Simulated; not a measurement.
# NaF11Zr2Cs, r2SCAN: a self-consistent calculation at fixed positions

Program: an electronic-structure code (development build), plane waves with its own PAW datasets. The cell is a known structure type with other elements put in, at an estimated volume. It was generated, and needn't be a real material.

## Input

Lengths are in Å, energies in eV and positions fractional. Keys for the starting density, mixing and convergence are left out.

```yaml
crystal:
  lattice:
    - [6.10369, -2.100464, 5.254625]
    - [-0.848895, 6.055557, 0.0]
    - [-2.31396, -2.100464, 5.254625]
  atoms:
    - { symbol: Na, position: [0.0, 0.0, 0.0] }
    - { symbol: F, position: [0.3479, 0.7396, 0.2608] }
    - { symbol: F, position: [0.6521, 0.2604, 0.7392] }
    - { symbol: F, position: [0.5, 0.5, 0.5] }
    - { symbol: F, position: [0.6985, 0.2033, 0.2204] }
    - { symbol: F, position: [0.3015, 0.7967, 0.7796] }
    - { symbol: Zr, position: [0.2313, 0.4993, 0.5007] }
    - { symbol: Zr, position: [0.7687, 0.5007, 0.4993] }
    - { symbol: Cs, position: [0.5, 0.0, 0.0] }
    - { symbol: F, position: [0.9998, 0.3344, 0.3351] }
    - { symbol: F, position: [0.0002, 0.6656, 0.6649] }
    - { symbol: F, position: [0.3011, 0.2207, 0.2026] }
    - { symbol: F, position: [0.6989, 0.7793, 0.7974] }
    - { symbol: F, position: [0.1098, 0.2662, 0.7336] }
    - { symbol: F, position: [0.8902, 0.7338, 0.2664] }
kpoints:
  mp_grid: { grid: [3, 3, 3], shift: [0.5, 0.0, 0.0] }
magnetization:
  spin_polarized: false
scf:
  occupations: { method: cold, width: 0.1891 }
  lower_state_search: "off"
hamiltonian:
  pseudopotentials: { kind: paw }
  xc: r2scan
basis:
  ecutwfc: 500
```

## Result

- Free energy: -24487.3458 eV per cell, -1632.4897 eV per atom (its zero depends on the PAW datasets)
- Energy extrapolated to zero smearing: -24487.3468 eV per cell
- Valence electrons: 119
- k-points at the start of the run: 14
- Spin: not polarised

Electrons near each atom are the smooth valence density's integral over a sphere (radii in Å: Na 1.40, F 0.96, Zr 1.40, Cs 1.40). The spheres may overlap, only waves up to 11 Å⁻¹ are summed, and the values aren't ionic charges.

| Atom | Electrons |
|---|---|
| Na 1 | 8.17 |
| F 2 | 6.74 |
| F 3 | 6.74 |
| F 4 | 6.73 |
| F 5 | 6.71 |
| F 6 | 6.71 |
| Zr 7 | 9.75 |
| Zr 8 | 9.75 |
| Cs 9 | 6.86 |
| F 10 | 6.73 |
| F 11 | 6.73 |
| F 12 | 6.71 |
| F 13 | 6.71 |
| F 14 | 6.72 |
| F 15 | 6.72 |

Long-wave Fourier components of the smooth valence density, as its integral over the cell times exp(-iG·r), in electrons:

| h k l | d, Å | Re | Im |
|---|---|---|---|
| 1 0 0 | 7.481 | 4.19 | 0.00 |
| 0 1 0 | 5.623 | -13.1 | 0.00 |
| 0 0 1 | 5.622 | -13.1 | 0.00 |
| 1 -1 0 | 5.255 | -4.84 | 0.00 |
| 1 0 1 | 5.255 | -4.89 | 0.00 |
| 1 -1 1 | 4.838 | 2.18 | 0.00 |
| 0 1 -1 | 4.410 | 47.4 | 0.00 |
| 1 1 0 | 3.991 | 0.39 | 0.00 |
| 1 0 -1 | 3.990 | 0.31 | 0.00 |
| 2 -1 1 | 3.787 | -7.04 | 0.00 |
| 2 0 0 | 3.740 | -5.02 | 0.00 |
| 0 1 1 | 3.649 | 27.8 | 0.00 |
| 2 -1 0 | 3.615 | 30.8 | 0.00 |
| 2 0 1 | 3.615 | 30.6 | 0.00 |

This state isn't known to be the ground state.
